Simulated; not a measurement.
# PdMn3N, CAM-B3LYP: a self-consistent calculation at fixed positions

Program: an electronic-structure code (development build), plane waves with its own PAW datasets. The cell matches entry 1009045 of the Crystallography Open Database, at 1.035 times its volume per atom.

## Input

Lengths are in Å, energies in eV and positions fractional. Keys for the starting density, mixing and convergence are left out.

```yaml
crystal:
  lattice:
    - [4.025253, 0.0, 0.0]
    - [0.0, 4.025253, 0.0]
    - [0.0, 0.0, 4.025253]
  atoms:
    - { symbol: Pd, position: [0.0, 0.0, 0.0], spin: 1.0 }
    - { symbol: Mn, position: [0.0, 0.5, 0.5], spin: -4.5 }
    - { symbol: Mn, position: [0.5, 0.0, 0.5], spin: 4.5 }
    - { symbol: Mn, position: [0.5, 0.5, 0.0], spin: -4.5 }
    - { symbol: "N", position: [0.5, 0.5, 0.5] }
kpoints:
  mp_grid: { grid: [5, 5, 5], shift: [0, 0, 0] }
magnetization:
  spin_polarized: true
scf:
  occupations: { method: fermi_dirac, width: 0.0153 }
hamiltonian:
  pseudopotentials: { kind: paw }
  xc: cam_b3lyp
basis:
  ecutwfc: 420
```

## Result

- Free energy: -19094.0637 eV per cell, -3818.8127 eV per atom (its zero depends on the PAW datasets)
- Energy extrapolated to zero smearing: -19094.0636 eV per cell
- Valence electrons: 68
- k-points at the start of the run: 18
- Spin: collinear
- Total spin moment of the cell: about -4.0 μB

Electrons near each atom are the smooth valence density's integral over a sphere (radii in Å: Pd 1.40, Mn 1.40, N 1.02). The spheres may overlap, only waves up to 11 Å⁻¹ are summed, and the values aren't ionic charges. The spin moments are the program's own, from other spheres that don't overlap.

| Atom | Electrons | Spin moment, μB |
|---|---|---|
| Pd 1 | 17.44 | -0.06 |
| Mn 2 | 14.53 | -3.63 |
| Mn 3 | 14.55 | 3.61 |
| Mn 4 | 14.53 | -3.63 |
| N 5 | 5.16 | 0.04 |

Long-wave Fourier components of the smooth valence density, as its integral over the cell times exp(-iG·r), in electrons:

| h k l | d, Å | Re | Im |
|---|---|---|---|
| 0 0 1 | 4.025 | -1.94 | 0.00 |
| 0 1 0 | 4.025 | -1.91 | 0.00 |
| 1 0 0 | 4.025 | -1.94 | 0.00 |
| 0 1 1 | 2.846 | 4.50 | 0.00 |
| 0 1 -1 | 2.846 | 4.50 | 0.00 |
| 1 0 1 | 2.846 | 4.50 | 0.00 |
| 1 0 -1 | 2.846 | 4.50 | 0.00 |
| 1 1 0 | 2.846 | 4.50 | 0.00 |
| 1 -1 0 | 2.846 | 4.50 | 0.00 |
| 1 1 1 | 2.324 | 32.3 | 0.00 |
| 1 1 -1 | 2.324 | 32.3 | 0.00 |
| 1 -1 1 | 2.324 | 32.3 | 0.00 |
| 1 -1 -1 | 2.324 | 32.3 | 0.00 |
| 0 0 2 | 2.013 | 32.4 | 0.00 |

This state isn't known to be the ground state.
